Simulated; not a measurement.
# NiOAs5Ge5, PBE: a self-consistent calculation at fixed positions

Program: an electronic-structure code (development build), plane waves with its own PAW datasets. The cell is a stack of two films. It was generated, and needn't be a real material.

## Input

Lengths are in Å, energies in eV and positions fractional. Keys for the starting density, mixing and convergence are left out.

```yaml
crystal:
  lattice:
    - [3.259571, -0.013482, -0.003465]
    - [1.641946, -2.84315, 0.093165]
    - [-0.023548, -0.714918, 22.89504]
  atoms:
    - { symbol: Ni, position: [0.816807, 0.948104, 0.058056] }
    - { symbol: O, position: [0.449383, 0.599762, 0.023589] }
    - { symbol: As, position: [0.0508, 0.764736, 0.222624] }
    - { symbol: As, position: [0.788078, 0.330759, 0.396794] }
    - { symbol: As, position: [0.493487, 0.905804, 0.575086] }
    - { symbol: As, position: [0.238196, 0.464295, 0.748864] }
    - { symbol: As, position: [0.912771, 0.076332, 0.926982] }
    - { symbol: Ge, position: [0.768025, 0.362801, 0.148408] }
    - { symbol: Ge, position: [0.495664, 0.908722, 0.324118] }
    - { symbol: Ge, position: [0.23174, 0.440805, 0.497039] }
    - { symbol: Ge, position: [0.922753, 0.074604, 0.673277] }
    - { symbol: Ge, position: [0.638118, 0.648897, 0.855337] }
kpoints:
  mp_grid: { grid: [6, 6, 1], shift: [0.5, 0.5, 0.5] }
magnetization:
  spin_polarized: true
scf:
  occupations: { method: gaussian, width: 0.2042 }
hamiltonian:
  pseudopotentials: { kind: paw }
  xc: pbe
basis:
  ecutwfc: 420
```

## Result

- Free energy: -52155.4164 eV per cell, -4346.2847 eV per atom (its zero depends on the PAW datasets)
- Energy extrapolated to zero smearing: -52155.3502 eV per cell
- Valence electrons: 169
- k-points at the start of the run: 18
- Spin: collinear
- Total spin moment of the cell: about 1.4 μB

Electrons near each atom are the smooth valence density's integral over a sphere (radii in Å: Ni 1.38, O 0.95, As 1.40, Ge 1.40). The spheres may overlap, only waves up to 11 Å⁻¹ are summed, and the values aren't ionic charges. The spin moments are the program's own, from other spheres that don't overlap.

| Atom | Electrons | Spin moment, μB |
|---|---|---|
| Ni 1 | 17.54 | 1.08 |
| O 2 | 5.52 | 0.32 |
| As 3 | 14.07 | 0.01 |
| As 4 | 14.13 | 0.00 |
| As 5 | 14.04 | 0.00 |
| As 6 | 14.02 | 0.00 |
| As 7 | 14.03 | 0.00 |
| Ge 8 | 12.99 | 0.00 |
| Ge 9 | 13.00 | 0.00 |
| Ge 10 | 12.92 | 0.00 |
| Ge 11 | 12.91 | 0.00 |
| Ge 12 | 13.00 | 0.00 |

Long-wave Fourier components of the smooth valence density, as its integral over the cell times exp(-iG·r), in electrons:

| h k l | d, Å | Re | Im |
|---|---|---|---|
| 0 0 1 | 22.858 | 3.55 | -3.24 |
| 0 0 2 | 11.429 | 2.33 | -4.38 |
| 0 0 3 | 7.619 | 0.67 | -4.25 |
| 0 0 4 | 5.715 | -5.71 | -1.97 |
| 0 0 5 | 4.572 | -8.47 | 3.16 |
| 0 0 6 | 3.810 | -5.54 | -32.3 |
| 0 0 7 | 3.265 | -10.6 | -13.7 |
| 0 0 8 | 2.857 | -8.25 | -4.97 |
| 1 1 0 | 2.836 | 16.7 | 5.46 |
| 0 1 1 | 2.833 | 11.5 | 6.56 |
| 0 1 0 | 2.832 | 8.25 | 4.56 |
| 1 1 1 | 2.824 | 21.0 | 4.86 |
| 1 0 0 | 2.815 | 7.05 | 23.2 |
| 1 0 -1 | 2.805 | 1.00 | 25.7 |

This state isn't known to be the ground state.
